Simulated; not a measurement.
# I2Ti2O6, PBE +U: a self-consistent calculation at fixed positions

Program: an electronic-structure code (development build), plane waves with its own PAW datasets. The cell is a known structure type with other elements put in, at an estimated volume. It was generated, and needn't be a real material.

## Input

Lengths are in Å, energies in eV and positions fractional. Keys for the starting density, mixing and convergence are left out.

```yaml
crystal:
  lattice:
    - [4.12076711, 4.12076711, 0.0]
    - [4.12076711, -4.12076711, 0.0]
    - [0.0, 0.0, 4.1543791]
  atoms:
    - { symbol: I, position: [0.0, 0.0, 0.0] }
    - { symbol: I, position: [0.5, 0.5, 0.0] }
    - { symbol: Ti, position: [0.0, 0.5, 0.522] }
    - { symbol: Ti, position: [0.5, 0.0, 0.522] }
    - { symbol: O, position: [0.0, 0.5, 0.979] }
    - { symbol: O, position: [0.5, 0.0, 0.979] }
    - { symbol: O, position: [0.25, 0.25, 0.488] }
    - { symbol: O, position: [0.75, 0.75, 0.488] }
    - { symbol: O, position: [0.25, 0.75, 0.488] }
    - { symbol: O, position: [0.75, 0.25, 0.488] }
kpoints:
  mp_grid: { grid: [3, 3, 4], shift: [0.5, 0.5, 0.5] }
magnetization:
  spin_polarized: false
scf:
  occupations: { method: fermi_dirac, width: 0.0487 }
hamiltonian:
  pseudopotentials: { kind: paw }
  xc: pbe
  hubbard:
    projectors: all-electron-ortho-atomic
    sites: [{ species: Ti, l: d, u_eff: 2.8 }]
basis:
  ecutwfc: 420
```

## Result

- Free energy: -23422.5801 eV per cell, -2342.2580 eV per atom (its zero depends on the PAW datasets)
- Energy extrapolated to zero smearing: -23422.5420 eV per cell
- Valence electrons: 94
- k-points at the start of the run: 6
- Spin: not polarised

Electrons near each atom are the smooth valence density's integral over a sphere (radii in Å: I 1.40, Ti 1.40, O 0.95). The spheres may overlap, only waves up to 11 Å⁻¹ are summed, and the values aren't ionic charges.

| Atom | Electrons |
|---|---|
| I 1 | 14.73 |
| I 2 | 14.73 |
| Ti 3 | 11.20 |
| Ti 4 | 11.20 |
| O 5 | 5.57 |
| O 6 | 5.57 |
| O 7 | 5.54 |
| O 8 | 5.54 |
| O 9 | 5.54 |
| O 10 | 5.54 |

Eigenvalues of the Hubbard occupation matrices (for one spin):

- Ti 3 3d: 0.16 0.17 0.17 0.27 0.28
- Ti 4 3d: 0.16 0.17 0.17 0.27 0.28

Long-wave Fourier components of the smooth valence density, as its integral over the cell times exp(-iG·r), in electrons:

| h k l | d, Å | Re | Im |
|---|---|---|---|
| 0 0 1 | 4.154 | -2.62 | 2.27 |
| 1 1 0 | 4.121 | -2.78 | 0.00 |
| 1 -1 0 | 4.121 | -2.78 | 0.00 |
| 1 1 1 | 2.926 | 24.6 | -3.14 |
| 1 1 -1 | 2.926 | 24.6 | 3.14 |
| 1 -1 1 | 2.926 | 24.6 | -3.14 |
| 1 -1 -1 | 2.926 | 24.6 | 3.14 |
| 0 2 0 | 2.914 | 24.6 | 0.00 |
| 2 0 0 | 2.914 | 24.6 | 0.00 |
| 0 2 1 | 2.385 | 26.5 | 3.75 |
| 0 2 -1 | 2.385 | 26.5 | -3.75 |
| 2 0 1 | 2.385 | 26.5 | 3.75 |
| 2 0 -1 | 2.385 | 26.5 | -3.75 |
| 0 0 2 | 2.077 | 41.7 | 0.86 |

This state isn't known to be the ground state.
